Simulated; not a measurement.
# F6NaYCs2, PBE: a self-consistent calculation at fixed positions

Program: an electronic-structure code (development build), plane waves with its own PAW datasets. The cell is a known structure type with other elements put in, at an estimated volume. It was generated, and needn't be a real material.

## Input

Lengths are in Å, energies in eV and positions fractional. Keys for the starting density, mixing and convergence are left out.

```yaml
crystal:
  lattice:
    - [0.0, 4.63055, 4.63055]
    - [4.63055, 0.0, 4.63055]
    - [4.63055, 4.63055, 0.0]
  atoms:
    - { symbol: F, position: [0.775, 0.225, 0.225] }
    - { symbol: F, position: [0.225, 0.775, 0.225] }
    - { symbol: F, position: [0.225, 0.775, 0.775] }
    - { symbol: F, position: [0.775, 0.225, 0.775] }
    - { symbol: F, position: [0.225, 0.225, 0.775] }
    - { symbol: F, position: [0.775, 0.775, 0.225] }
    - { symbol: Na, position: [0.5, 0.5, 0.5] }
    - { symbol: "Y", position: [0.0, 0.0, 0.0] }
    - { symbol: Cs, position: [0.25, 0.25, 0.25] }
    - { symbol: Cs, position: [0.75, 0.75, 0.75] }
kpoints:
  mp_grid: { grid: [4, 4, 4], shift: [0.0, 0.0, 0.0] }
magnetization:
  spin_polarized: false
scf:
  occupations: { method: fermi_dirac }
  lower_state_search: "off"
hamiltonian:
  pseudopotentials: { kind: paw }
  xc: pbe
basis:
  ecutwfc: 420
```

## Result

- Free energy: -21542.9115 eV per cell, -2154.2911 eV per atom (its zero depends on the PAW datasets)
- Energy extrapolated to zero smearing: -21542.9115 eV per cell
- Valence electrons: 80
- k-points at the start of the run: 8
- Spin: not polarised

Electrons near each atom are the smooth valence density's integral over a sphere (radii in Å: F 0.96, Na 1.40, Y 1.40, Cs 1.40). The spheres may overlap, only waves up to 11 Å⁻¹ are summed, and the values aren't ionic charges.

| Atom | Electrons |
|---|---|
| F 1 | 6.73 |
| F 2 | 6.73 |
| F 3 | 6.73 |
| F 4 | 6.73 |
| F 5 | 6.73 |
| F 6 | 6.73 |
| Na 7 | 8.17 |
| Y 8 | 9.48 |
| Cs 9 | 6.69 |
| Cs 10 | 6.69 |

Long-wave Fourier components of the smooth valence density, as its integral over the cell times exp(-iG·r), in electrons:

| h k l | d, Å | Re | Im |
|---|---|---|---|
| 0 0 1 | 5.347 | 6.57 | 0.00 |
| 0 1 0 | 5.347 | 6.57 | 0.00 |
| 1 0 0 | 5.347 | 6.57 | 0.00 |
| 1 1 1 | 5.347 | 6.57 | 0.00 |
| 0 1 1 | 4.631 | 17.9 | 0.00 |
| 1 0 1 | 4.631 | 17.9 | 0.00 |
| 1 1 0 | 4.631 | 17.9 | 0.00 |
| 0 1 -1 | 3.274 | 9.27 | 0.00 |
| 1 0 -1 | 3.274 | 9.27 | 0.00 |
| 1 1 2 | 3.274 | 9.27 | 0.00 |
| 1 2 1 | 3.274 | 9.27 | 0.00 |
| 1 -1 0 | 3.274 | 9.27 | 0.00 |
| 2 1 1 | 3.274 | 9.27 | 0.00 |
| 0 1 2 | 2.792 | -3.06 | 0.00 |

This state isn't known to be the ground state.
